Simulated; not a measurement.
# Os, r2SCAN: a self-consistent calculation at fixed positions

Program: an electronic-structure code (development build), plane waves with its own PAW datasets. The system is an isolated atom, molecule or cluster in a periodic box.

## Input

Lengths are in Å, energies in eV and positions fractional. Keys for the starting density, mixing and convergence are left out.

```yaml
crystal:
  lattice:
    - [8.625885, 0.0, 0.0]
    - [0.0, 9.25294, 0.0]
    - [0.0, 0.0, 9.498677]
  atoms:
    - { symbol: Os, position: [0.697288, 0.109851, 0.682172] }
kpoints:
  mp_grid: { grid: [1, 1, 1], shift: [0.0, 0.0, 0.0] }
magnetization:
  spin_polarized: false
scf:
  occupations: { method: fermi_dirac }
  lower_state_search: "off"
hamiltonian:
  pseudopotentials: { kind: paw }
  xc: r2scan
basis:
  ecutwfc: 500
```

## Result

- Free energy: -11386.3260 eV per cell, -11386.3260 eV per atom (its zero depends on the PAW datasets)
- Energy extrapolated to zero smearing: -11385.9569 eV per cell
- Valence electrons: 16
- k-points at the start of the run: 1
- Spin: not polarised

Electrons near each atom are the smooth valence density's integral over a sphere (radii in Å: Os 1.40). The spheres may overlap, only waves up to 11 Å⁻¹ are summed, and the values aren't ionic charges.

| Atom | Electrons |
|---|---|
| Os 1 | 14.06 |

Long-wave Fourier components of the smooth valence density, as its integral over the cell times exp(-iG·r), in electrons:

| h k l | d, Å | Re | Im |
|---|---|---|---|
| 0 0 1 | 9.499 | -6.18 | 13.6 |
| 0 1 0 | 9.253 | 11.5 | -9.48 |
| 1 0 0 | 8.626 | -4.79 | 13.9 |
| 0 1 1 | 6.628 | 3.64 | 13.5 |
| 0 1 -1 | 6.628 | -12.5 | -6.13 |
| 1 0 1 | 6.386 | -10.0 | -9.50 |
| 1 0 -1 | 6.386 | 13.8 | -1.31 |
| 1 1 0 | 6.309 | 4.84 | 12.9 |
| 1 -1 0 | 6.309 | -11.7 | 7.19 |
| 1 1 1 | 5.256 | -12.9 | -0.87 |
| 1 1 -1 | 5.256 | 9.17 | -9.16 |
| 1 -1 1 | 5.256 | -1.59 | -12.9 |
| 1 -1 -1 | 5.256 | 10.7 | 7.27 |
| 0 0 2 | 4.749 | -8.17 | -9.34 |

A later search on this cell and these settings reached a state 329 meV per atom lower, so the state above isn't the ground state.
